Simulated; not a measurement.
# Hg2P2O8Li2, r2SCAN: a self-consistent calculation at fixed positions

Program: an electronic-structure code (development build), plane waves with its own PAW datasets. The cell is strained, with displaced atoms. It was generated, and needn't be a real material.

## Input

Lengths are in Å, energies in eV and positions fractional. Keys for the starting density, mixing and convergence are left out.

```yaml
crystal:
  lattice:
    - [4.506489, 0.043773, -0.005474]
    - [0.043773, 4.612732, -0.155796]
    - [-0.009592, -0.273005, 7.917938]
  atoms:
    - { symbol: Hg, position: [0.496231, 0.994862, 0.155899] }
    - { symbol: Hg, position: [0.008206, 0.504292, 0.844078] }
    - { symbol: P, position: [0.002965, 0.498108, 0.253554] }
    - { symbol: P, position: [0.499183, 0.000699, 0.737802] }
    - { symbol: O, position: [0.184933, 0.312839, 0.133624] }
    - { symbol: O, position: [0.320021, 0.808296, 0.853885] }
    - { symbol: O, position: [0.813861, 0.679254, 0.141373] }
    - { symbol: O, position: [0.685062, 0.17964, 0.863085] }
    - { symbol: O, position: [0.21005, 0.69178, 0.36602] }
    - { symbol: O, position: [0.697705, 0.804099, 0.628949] }
    - { symbol: O, position: [0.804491, 0.299792, 0.372077] }
    - { symbol: O, position: [0.307119, 0.195354, 0.633137] }
    - { symbol: Li, position: [0.507686, 0.495265, 0.499122] }
    - { symbol: Li, position: [0.999119, 0.009797, 0.500248] }
kpoints:
  mp_grid: { grid: [4, 4, 3], shift: [0.0, 0.0, 0.0] }
magnetization:
  spin_polarized: false
scf:
  occupations: { method: fermi_dirac }
  lower_state_search: "off"
hamiltonian:
  pseudopotentials: { kind: paw }
  xc: r2scan
total_charge: -1
basis:
  ecutwfc: 500
```

## Result

- Free energy: -34128.3025 eV per cell, -2437.7359 eV per atom (its zero depends on the PAW datasets)
- Energy extrapolated to zero smearing: -34128.2631 eV per cell
- Valence electrons: 105
- k-points at the start of the run: 26
- Spin: not polarised

Electrons near each atom are the smooth valence density's integral over a sphere (radii in Å: Hg 1.40, P 1.39, O 0.95, Li 1.40). The spheres may overlap, only waves up to 11 Å⁻¹ are summed, and the values aren't ionic charges.

| Atom | Electrons |
|---|---|
| Hg 1 | 18.76 |
| Hg 2 | 18.73 |
| P 3 | 9.90 |
| P 4 | 10.28 |
| O 5 | 6.05 |
| O 6 | 5.96 |
| O 7 | 6.00 |
| O 8 | 5.98 |
| O 9 | 5.95 |
| O 10 | 6.01 |
| O 11 | 5.87 |
| O 12 | 5.98 |
| Li 13 | 3.85 |
| Li 14 | 3.70 |

Long-wave Fourier components of the smooth valence density, as its integral over the cell times exp(-iG·r), in electrons:

| h k l | d, Å | Re | Im |
|---|---|---|---|
| 0 0 1 | 7.904 | 13.8 | 0.20 |
| 0 1 0 | 4.604 | -0.14 | 0.67 |
| 1 0 0 | 4.506 | -0.69 | -1.11 |
| 0 1 -1 | 4.102 | -0.27 | 9.08 |
| 0 0 2 | 3.952 | -17.1 | -0.28 |
| 1 0 -1 | 3.917 | 0.03 | -9.66 |
| 1 0 1 | 3.912 | 0.76 | 8.01 |
| 0 1 1 | 3.865 | -0.34 | -8.13 |
| 1 1 0 | 3.251 | -31.1 | 0.01 |
| 1 -1 0 | 3.190 | -30.9 | 1.37 |
| 0 1 -2 | 3.105 | -0.14 | 21.6 |
| 1 1 -1 | 3.060 | -16.8 | 1.04 |
| 1 -1 1 | 3.007 | -17.9 | 0.44 |
| 1 0 -2 | 2.973 | 0.01 | -20.7 |

This state isn't known to be the ground state.
